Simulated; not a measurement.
# Ga9Ru3Tm3, PBE: a self-consistent calculation at fixed positions

Program: an electronic-structure code (development build), plane waves with its own PAW datasets. The cell is strained, with displaced atoms. It was generated, and needn't be a real material.

## Input

Lengths are in Å, energies in eV and positions fractional. Keys for the starting density, mixing and convergence are left out.

```yaml
crystal:
  lattice:
    - [6.305171, -0.087727, 0.030076]
    - [-0.087727, 6.321076, 0.03227]
    - [0.030076, 0.03227, 6.400044]
  atoms:
    - { symbol: Ga, position: [0.488348, 0.511143, 0.496253] }
    - { symbol: Ga, position: [0.200717, 0.185922, 0.198065] }
    - { symbol: Ga, position: [0.72581, 0.179175, 0.233834] }
    - { symbol: Ga, position: [0.79166, 0.771629, 0.227274] }
    - { symbol: Ga, position: [0.212777, 0.794272, 0.218612] }
    - { symbol: Ga, position: [0.227998, 0.766229, 0.803713] }
    - { symbol: Ga, position: [0.771957, 0.813129, 0.801233] }
    - { symbol: Ga, position: [0.819166, 0.214805, 0.799288] }
    - { symbol: Ga, position: [0.221642, 0.200804, 0.796184] }
    - { symbol: Ru, position: [0.528026, 0.003057, 0.013547] }
    - { symbol: Ru, position: [0.969587, 0.521187, 0.989132] }
    - { symbol: Ru, position: [0.002106, 0.96458, 0.535072] }
    - { symbol: Tm, position: [0.034207, 0.5, 0.46454] }
    - { symbol: Tm, position: [0.486809, 0.013694, 0.479705] }
    - { symbol: Tm, position: [0.50386, 0.4911, 0.019927] }
kpoints:
  mp_grid: { grid: [3, 3, 3], shift: [0.5, 0.0, 0.5] }
magnetization:
  spin_polarized: false
scf:
  occupations: { method: fermi_dirac }
  lower_state_search: "off"
hamiltonian:
  pseudopotentials: { kind: paw }
  xc: pbe
basis:
  ecutwfc: 420
```

## Result

- Free energy: -90421.6649 eV per cell, -6028.1110 eV per atom (its zero depends on the PAW datasets)
- Energy extrapolated to zero smearing: -90421.0894 eV per cell
- Valence electrons: 234
- k-points at the start of the run: 14
- Spin: not polarised

Electrons near each atom are the smooth valence density's integral over a sphere (radii in Å: Ga 1.40, Ru 1.40, Tm 1.40). The spheres may overlap, only waves up to 11 Å⁻¹ are summed, and the values aren't ionic charges.

| Atom | Electrons |
|---|---|
| Ga 1 | 11.90 |
| Ga 2 | 12.22 |
| Ga 3 | 12.61 |
| Ga 4 | 12.37 |
| Ga 5 | 12.39 |
| Ga 6 | 12.26 |
| Ga 7 | 12.45 |
| Ga 8 | 12.33 |
| Ga 9 | 12.24 |
| Ru 10 | 15.56 |
| Ru 11 | 15.28 |
| Ru 12 | 15.27 |
| Tm 13 | 21.02 |
| Tm 14 | 21.17 |
| Tm 15 | 21.01 |

Long-wave Fourier components of the smooth valence density, as its integral over the cell times exp(-iG·r), in electrons:

| h k l | d, Å | Re | Im |
|---|---|---|---|
| 0 0 1 | 6.400 | 6.03 | -8.56 |
| 0 1 0 | 6.319 | 7.89 | 4.04 |
| 1 0 0 | 6.303 | -0.85 | -2.06 |
| 1 -1 0 | 4.526 | -16.1 | -3.34 |
| 0 1 1 | 4.520 | -13.4 | 1.06 |
| 1 0 1 | 4.513 | -14.4 | 16.6 |
| 0 1 -1 | 4.473 | -15.2 | -4.12 |
| 1 0 -1 | 4.469 | -15.8 | 0.64 |
| 1 1 0 | 4.402 | -16.2 | 10.4 |
| 1 -1 -1 | 3.696 | 18.1 | -9.51 |
| 1 -1 1 | 3.695 | 3.05 | 4.66 |
| 1 1 1 | 3.651 | 12.9 | 1.38 |
| 1 1 -1 | 3.603 | 3.39 | -11.8 |
| 0 0 2 | 3.200 | 20.5 | 11.2 |

This state isn't known to be the ground state.
